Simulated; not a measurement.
# Ta2F8Sr2, r2SCAN: a self-consistent calculation at fixed positions

Program: an electronic-structure code (development build), plane waves with its own PAW datasets. The cell is a known structure type with other elements put in, at an estimated volume. It was generated, and needn't be a real material.

## Input

Lengths are in Å, energies in eV and positions fractional. Keys for the starting density, mixing and convergence are left out.

```yaml
crystal:
  lattice:
    - [0.0, 5.806883, 0.0]
    - [5.806883, 0.0, 0.0]
    - [2.903441, 2.903441, -5.588856]
  atoms:
    - { symbol: Ta, position: [0.0, 0.0, 0.0] }
    - { symbol: Ta, position: [0.5, 0.5, 0.0] }
    - { symbol: F, position: [0.4424, 0.4424, 0.7524] }
    - { symbol: F, position: [0.5576, 0.1948, 0.2476] }
    - { symbol: F, position: [0.8052, 0.8052, 0.7524] }
    - { symbol: F, position: [0.1948, 0.5576, 0.2476] }
    - { symbol: F, position: [0.9424, 0.3052, 0.7524] }
    - { symbol: F, position: [0.0576, 0.0576, 0.2476] }
    - { symbol: F, position: [0.3052, 0.9424, 0.7524] }
    - { symbol: F, position: [0.6948, 0.6948, 0.2476] }
    - { symbol: Sr, position: [0.75, 0.25, 0.5] }
    - { symbol: Sr, position: [0.25, 0.75, 0.5] }
kpoints:
  mp_grid: { grid: [4, 4, 3], shift: [0.5, 0.5, 0.5] }
magnetization:
  spin_polarized: false
scf:
  occupations: { method: fermi_dirac }
  lower_state_search: "off"
hamiltonian:
  pseudopotentials: { kind: paw }
  xc: r2scan
basis:
  ecutwfc: 500
```

## Result

- Free energy: -33485.3948 eV per cell, -2790.4496 eV per atom (its zero depends on the PAW datasets)
- Energy extrapolated to zero smearing: -33485.2303 eV per cell
- Valence electrons: 102
- k-points at the start of the run: 16
- Spin: not polarised

Electrons near each atom are the smooth valence density's integral over a sphere (radii in Å: Ta 1.40, F 0.96, Sr 1.40). The spheres may overlap, only waves up to 11 Å⁻¹ are summed, and the values aren't ionic charges.

| Atom | Electrons |
|---|---|
| Ta 1 | 11.35 |
| Ta 2 | 11.35 |
| F 3 | 6.77 |
| F 4 | 6.77 |
| F 5 | 6.77 |
| F 6 | 6.77 |
| F 7 | 6.77 |
| F 8 | 6.77 |
| F 9 | 6.77 |
| F 10 | 6.77 |
| Sr 11 | 8.00 |
| Sr 12 | 8.00 |

Long-wave Fourier components of the smooth valence density, as its integral over the cell times exp(-iG·r), in electrons:

| h k l | d, Å | Re | Im |
|---|---|---|---|
| 0 0 1 | 5.589 | 6.72 | 0.00 |
| 1 -1 0 | 4.106 | 13.2 | 0.00 |
| 1 1 1 | 4.106 | 13.2 | 0.00 |
| 1 1 2 | 3.309 | 24.8 | 0.00 |
| 1 -1 1 | 3.309 | 24.8 | 0.00 |
| 1 -1 -1 | 3.309 | 24.8 | 0.00 |
| 1 1 0 | 3.309 | 24.8 | 0.00 |
| 0 2 1 | 2.903 | -6.53 | 0.00 |
| 2 0 1 | 2.903 | -6.53 | 0.00 |
| 0 0 2 | 2.794 | -20.8 | 0.00 |
| 0 2 0 | 2.576 | 2.97 | 0.00 |
| 0 2 2 | 2.576 | 2.97 | 0.00 |
| 2 0 2 | 2.576 | 2.97 | 0.00 |
| 2 0 0 | 2.576 | 2.97 | 0.00 |

This state isn't known to be the ground state.
